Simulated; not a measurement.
# Cr4Na8O8, PBE +U: a self-consistent calculation at fixed positions

Program: an electronic-structure code (development build), plane waves with its own PAW datasets. The cell is a known structure type with other elements put in, at an estimated volume. It was generated, and needn't be a real material.

## Input

Lengths are in Å, energies in eV and positions fractional. Keys for the starting density, mixing and convergence are left out.

```yaml
crystal:
  lattice:
    - [4.24468386, -5.08760005, 0.0]
    - [1.41489396, 5.08760005, 0.0]
    - [0.0, 0.0, -8.30874312]
  atoms:
    - { symbol: Cr, position: [0.43905, 0.68285, 0.0] }
    - { symbol: Cr, position: [0.93905, 0.18285, 0.0] }
    - { symbol: Cr, position: [0.06095, 0.81715, 0.5] }
    - { symbol: Cr, position: [0.56095, 0.31715, 0.5] }
    - { symbol: Na, position: [0.3028, 0.0916, 0.1526] }
    - { symbol: Na, position: [0.8028, 0.5916, 0.1526] }
    - { symbol: Na, position: [0.1972, 0.4084, 0.6526] }
    - { symbol: Na, position: [0.6972, 0.9084, 0.6526] }
    - { symbol: Na, position: [0.42605, 0.72185, 0.3306] }
    - { symbol: Na, position: [0.92605, 0.22185, 0.3306] }
    - { symbol: Na, position: [0.07395, 0.77815, 0.8306] }
    - { symbol: Na, position: [0.57395, 0.27815, 0.8306] }
    - { symbol: O, position: [0.26005, 0.21985, 0.4099] }
    - { symbol: O, position: [0.76005, 0.71985, 0.4099] }
    - { symbol: O, position: [0.23995, 0.28015, 0.9099] }
    - { symbol: O, position: [0.73995, 0.78015, 0.9099] }
    - { symbol: O, position: [0.36025, 0.91925, 0.5922] }
    - { symbol: O, position: [0.86025, 0.41925, 0.5922] }
    - { symbol: O, position: [0.13975, 0.58075, 0.0922] }
    - { symbol: O, position: [0.63975, 0.08075, 0.0922] }
kpoints:
  mp_grid: { grid: [4, 4, 2], shift: [0.5, 0.5, 0.5] }
magnetization:
  spin_polarized: true
scf:
  occupations: { method: fermi_dirac, width: 0.0134 }
hamiltonian:
  pseudopotentials: { kind: paw }
  xc: pbe
  hubbard:
    projectors: all-electron-ortho-atomic
    sites: [{ species: Cr, l: d, u: 2.47, j: 0.62 }]
basis:
  ecutwfc: 420
```

## Result

- Free energy: -29944.4486 eV per cell, -1497.2224 eV per atom (its zero depends on the PAW datasets)
- Energy extrapolated to zero smearing: -29944.4486 eV per cell
- Valence electrons: 176
- k-points at the start of the run: 16 (the crystal's symmetry wasn't imposed)
- Spin: collinear
- Total spin moment of the cell: about 0.0 μB

Electrons near each atom are the smooth valence density's integral over a sphere (radii in Å: Cr 1.40, Na 1.40, O 0.95). The spheres may overlap, only waves up to 11 Å⁻¹ are summed, and the values aren't ionic charges. The spin moments are the program's own, from other spheres that don't overlap.

| Atom | Electrons | Spin moment, μB |
|---|---|---|
| Cr 1 | 14.37 | -2.63 |
| Cr 2 | 14.37 | 2.63 |
| Cr 3 | 14.37 | -2.63 |
| Cr 4 | 14.37 | 2.63 |
| Na 5 | 8.54 | 0.00 |
| Na 6 | 8.54 | 0.00 |
| Na 7 | 8.54 | 0.00 |
| Na 8 | 8.54 | 0.00 |
| Na 9 | 8.49 | 0.00 |
| Na 10 | 8.49 | 0.00 |
| Na 11 | 8.49 | 0.00 |
| Na 12 | 8.49 | 0.00 |
| O 13 | 5.77 | 0.00 |
| O 14 | 5.77 | 0.00 |
| O 15 | 5.77 | 0.00 |
| O 16 | 5.77 | 0.00 |
| O 17 | 5.76 | -0.01 |
| O 18 | 5.76 | 0.01 |
| O 19 | 5.76 | -0.01 |
| O 20 | 5.76 | 0.01 |

Long-wave Fourier components of the smooth valence density, as its integral over the cell times exp(-iG·r), in electrons:

| h k l | d, Å | Re | Im |
|---|---|---|---|
| 1 -1 0 | 5.088 | 1.37 | 0.00 |
| 1 -1 1 | 4.339 | 2.76 | 25.1 |
| 1 -1 -1 | 4.339 | -2.76 | 25.1 |
| 0 0 2 | 4.154 | 35.9 | -2.96 |
| 1 -1 2 | 3.218 | 4.12 | 20.5 |
| 1 -1 -2 | 3.218 | 4.12 | -20.5 |
| 2 0 0 | 2.726 | 0.36 | 0.00 |
| 1 1 0 | 2.726 | 0.36 | 0.00 |
| 2 0 1 | 2.590 | 22.4 | 7.52 |
| 2 0 -1 | 2.590 | -22.4 | 7.52 |
| 1 1 1 | 2.590 | -22.4 | -7.52 |
| 1 1 -1 | 2.590 | 22.4 | -7.52 |
| 2 -2 0 | 2.544 | -50.0 | 0.00 |
| 1 -1 3 | 2.433 | -5.69 | 76.4 |

This state isn't known to be the ground state.
